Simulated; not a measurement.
# CoO3Ca2, PBE +U: a self-consistent calculation at fixed positions

Program: an electronic-structure code (development build), plane waves with its own PAW datasets. The cell is strained, with displaced atoms. It was generated, and needn't be a real material.

## Input

Lengths are in Å, energies in eV and positions fractional. Keys for the starting density, mixing and convergence are left out.

```yaml
crystal:
  lattice:
    - [2.397675, 2.264119, 0.043105]
    - [2.41791, -2.285578, -0.008985]
    - [1.453785, -0.129484, -10.578003]
  atoms:
    - { symbol: Co, position: [0.692413, 0.712122, 0.510135], spin: -0.53 }
    - { symbol: O, position: [0.166855, 0.238863, 0.491893] }
    - { symbol: O, position: [0.849635, 0.788246, 0.328467] }
    - { symbol: Ca, position: [0.428057, 0.298452, 0.272089] }
    - { symbol: Ca, position: [0.158812, 0.227682, 0.728118] }
    - { symbol: O, position: [0.689102, 0.668494, 0.659489] }
kpoints:
  mp_grid: { grid: [6, 5, 2], shift: [0.5, 0.5, 0.5] }
magnetization:
  spin_polarized: true
scf:
  occupations: { method: fermi_dirac, width: 0.0677 }
  lower_state_search: "off"
hamiltonian:
  pseudopotentials: { kind: paw }
  xc: pbe
  hubbard:
    projectors: all-electron-ortho-atomic
    sites: [{ species: Co, l: d, u_eff: 1.27 }]
    double_counting: amf
basis:
  ecutwfc: 420
```

## Result

- Free energy: -10464.1349 eV per cell, -1744.0225 eV per atom (its zero depends on the PAW datasets)
- Valence electrons: 55
- Spin: collinear
- Total spin moment of the cell: about -2.3 μB

Electrons near each atom are the smooth valence density's integral over a sphere (radii in Å: Co 1.39, O 0.95, Ca 1.40). The spheres may overlap, only waves up to 11 Å⁻¹ are summed, and the values aren't ionic charges. The spin moments are the program's own, from other spheres that don't overlap.

| Atom | Electrons | Spin moment, μB |
|---|---|---|
| Co 1 | 17.48 | -1.64 |
| O 2 | 5.52 | -0.12 |
| O 3 | 5.66 | -0.02 |
| Ca 4 | 8.61 | 0.00 |
| Ca 5 | 8.58 | -0.01 |
| O 6 | 5.89 | -0.06 |

Eigenvalues of the Hubbard occupation matrices (spin up; spin down):

- Co 1 3d: 0.16 0.19 0.35 0.97 0.99; 0.67 0.98 0.99 0.99 0.99

Long-wave Fourier components of the smooth valence density, as its integral over the cell times exp(-iG·r), in electrons:

| h k l | d, Å | Re | Im |
|---|---|---|---|
| 0 0 1 | 10.586 | -31.0 | 0.48 |
| 0 0 2 | 5.293 | -0.02 | -1.62 |
| 0 0 3 | 3.529 | -2.63 | 3.05 |
| 0 1 0 | 3.303 | -4.91 | 4.90 |
| 1 0 0 | 3.284 | -3.35 | 8.66 |
| 0 1 1 | 3.253 | 3.35 | -11.1 |
| 1 0 1 | 3.203 | 3.21 | -6.89 |
| 1 0 -1 | 3.075 | 1.06 | -14.7 |
| 0 1 -1 | 3.062 | 3.66 | -9.64 |
| 0 1 2 | 2.946 | 0.47 | 16.3 |
| 1 0 2 | 2.885 | 1.03 | 12.7 |
| 1 0 -2 | 2.705 | -2.89 | 7.91 |
| 0 1 -2 | 2.678 | -3.09 | 10.5 |
| 0 0 4 | 2.647 | 19.8 | -2.81 |

This state isn't known to be the ground state.
